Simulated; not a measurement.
# HgAg2I3, PBE: a self-consistent calculation at fixed positions

Program: an electronic-structure code (development build), plane waves with its own PAW datasets. The cell is a crystal's, with a point defect. It was generated, and needn't be a real material.

## Input

Lengths are in Å, energies in eV and positions fractional. Keys for the starting density, mixing and convergence are left out.

```yaml
crystal:
  lattice:
    - [6.458394, 0.008912, 0.035617]
    - [0.008912, 6.472548, 0.091058]
    - [0.035617, 0.091058, 6.395779]
  atoms:
    - { symbol: Hg, position: [0.98131, 0.954499, 0.050672] }
    - { symbol: Ag, position: [0.036112, 0.469424, 0.460125] }
    - { symbol: Ag, position: [0.527029, 0.985089, 0.498387] }
    - { symbol: I, position: [0.256809, 0.255639, 0.220713] }
    - { symbol: I, position: [0.707916, 0.718619, 0.245017] }
    - { symbol: I, position: [0.735865, 0.254356, 0.751361] }
kpoints:
  mp_grid: { grid: [3, 3, 3], shift: [0.0, 0.0, 0.0] }
magnetization:
  spin_polarized: false
scf:
  occupations: { method: fermi_dirac }
  lower_state_search: "off"
hamiltonian:
  pseudopotentials: { kind: paw }
  xc: pbe
total_charge: -2
basis:
  ecutwfc: 420
```

## Result

- Free energy: -51520.8737 eV per cell, -8586.8123 eV per atom (its zero depends on the PAW datasets)
- Energy extrapolated to zero smearing: -51520.8138 eV per cell
- Valence electrons: 111
- k-points at the start of the run: 14
- Spin: not polarised

Electrons near each atom are the smooth valence density's integral over a sphere (radii in Å: Hg 1.40, Ag 1.40, I 1.40). The spheres may overlap, only waves up to 11 Å⁻¹ are summed, and the values aren't ionic charges.

| Atom | Electrons |
|---|---|
| Hg 1 | 18.75 |
| Ag 2 | 18.09 |
| Ag 3 | 18.05 |
| I 4 | 15.25 |
| I 5 | 15.27 |
| I 6 | 15.18 |

Long-wave Fourier components of the smooth valence density, as its integral over the cell times exp(-iG·r), in electrons:

| h k l | d, Å | Re | Im |
|---|---|---|---|
| 0 1 0 | 6.471 | 13.5 | -11.8 |
| 1 0 0 | 6.458 | 11.7 | 15.4 |
| 0 0 1 | 6.394 | -13.6 | -24.6 |
| 0 1 1 | 4.614 | 27.9 | 5.23 |
| 1 1 0 | 4.577 | -28.3 | 4.02 |
| 1 0 1 | 4.569 | 1.93 | -5.10 |
| 1 -1 0 | 4.565 | -0.26 | 6.95 |
| 1 0 -1 | 4.519 | 29.3 | 6.33 |
| 0 1 -1 | 4.485 | -0.05 | 2.01 |
| 1 1 1 | 3.772 | 35.7 | 37.9 |
| 1 -1 -1 | 3.737 | 40.0 | 24.7 |
| 1 -1 1 | 3.694 | 45.5 | -48.1 |
| 1 1 -1 | 3.674 | 41.6 | -29.7 |
| 0 2 0 | 3.235 | 5.14 | 11.9 |

This state isn't known to be the ground state.
